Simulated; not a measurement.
# Hg2Cs4Se4, PBEsol: a self-consistent calculation at fixed positions

Program: an electronic-structure code (development build), plane waves with its own PAW datasets. The cell is strained, with displaced atoms. It was generated, and needn't be a real material.

## Input

Lengths are in Å, energies in eV and positions fractional. Keys for the starting density, mixing and convergence are left out.

```yaml
crystal:
  lattice:
    - [8.035146, 0.128251, -0.046226]
    - [0.161866, 10.009761, -0.0245]
    - [-0.026608, -0.011173, 4.689239]
  atoms:
    - { symbol: Hg, position: [0.498193, 0.507174, 0.019967] }
    - { symbol: Hg, position: [0.001364, 0.990359, 0.001127] }
    - { symbol: Cs, position: [0.388857, 0.828999, 0.497653] }
    - { symbol: Cs, position: [0.611303, 0.167295, 0.485414] }
    - { symbol: Cs, position: [0.888345, 0.675129, 0.484043] }
    - { symbol: Cs, position: [0.118674, 0.317899, 0.498695] }
    - { symbol: Se, position: [0.228074, 0.594198, 0.998002] }
    - { symbol: Se, position: [0.764715, 0.418471, 0.034285] }
    - { symbol: Se, position: [0.724483, 0.911807, 0.99863] }
    - { symbol: Se, position: [0.263736, 0.099518, 0.02653] }
kpoints:
  mp_grid: { grid: [3, 2, 4], shift: [0.0, 0.0, 0.0] }
magnetization:
  spin_polarized: false
scf:
  occupations: { method: fermi_dirac, width: 0.0126 }
  lower_state_search: "off"
hamiltonian:
  pseudopotentials: { kind: paw }
  xc: pbesol
basis:
  ecutwfc: 420
```

## Result

- Free energy: -71384.3366 eV per cell, -7138.4337 eV per atom (its zero depends on the PAW datasets)
- Energy extrapolated to zero smearing: -71384.3366 eV per cell
- Valence electrons: 140
- k-points at the start of the run: 14
- Spin: not polarised

Electrons near each atom are the smooth valence density's integral over a sphere (radii in Å: Hg 1.40, Cs 1.40, Se 1.40). The spheres may overlap, only waves up to 11 Å⁻¹ are summed, and the values aren't ionic charges.

| Atom | Electrons |
|---|---|
| Hg 1 | 18.85 |
| Hg 2 | 18.71 |
| Cs 3 | 6.70 |
| Cs 4 | 6.69 |
| Cs 5 | 6.69 |
| Cs 6 | 6.70 |
| Se 7 | 15.13 |
| Se 8 | 15.16 |
| Se 9 | 15.07 |
| Se 10 | 15.07 |

Long-wave Fourier components of the smooth valence density, as its integral over the cell times exp(-iG·r), in electrons:

| h k l | d, Å | Re | Im |
|---|---|---|---|
| 0 1 0 | 10.006 | 0.16 | 2.09 |
| 1 0 0 | 8.032 | -0.48 | -0.67 |
| 1 1 0 | 6.364 | 18.7 | 0.11 |
| 1 -1 0 | 6.168 | 21.3 | -0.41 |
| 0 2 0 | 5.003 | 42.7 | -1.71 |
| 0 0 1 | 4.689 | 64.2 | -8.17 |
| 1 2 0 | 4.309 | -37.5 | 5.33 |
| 0 1 -1 | 4.253 | 1.80 | -0.41 |
| 0 1 1 | 4.239 | -3.43 | 4.48 |
| 1 -2 0 | 4.187 | 35.9 | 2.05 |
| 1 0 -1 | 4.069 | -1.08 | -2.00 |
| 1 0 1 | 4.030 | 1.22 | 1.42 |
| 2 0 0 | 4.016 | -17.2 | -2.98 |
| 1 1 -1 | 3.796 | 33.6 | 1.79 |

This state isn't known to be the ground state.
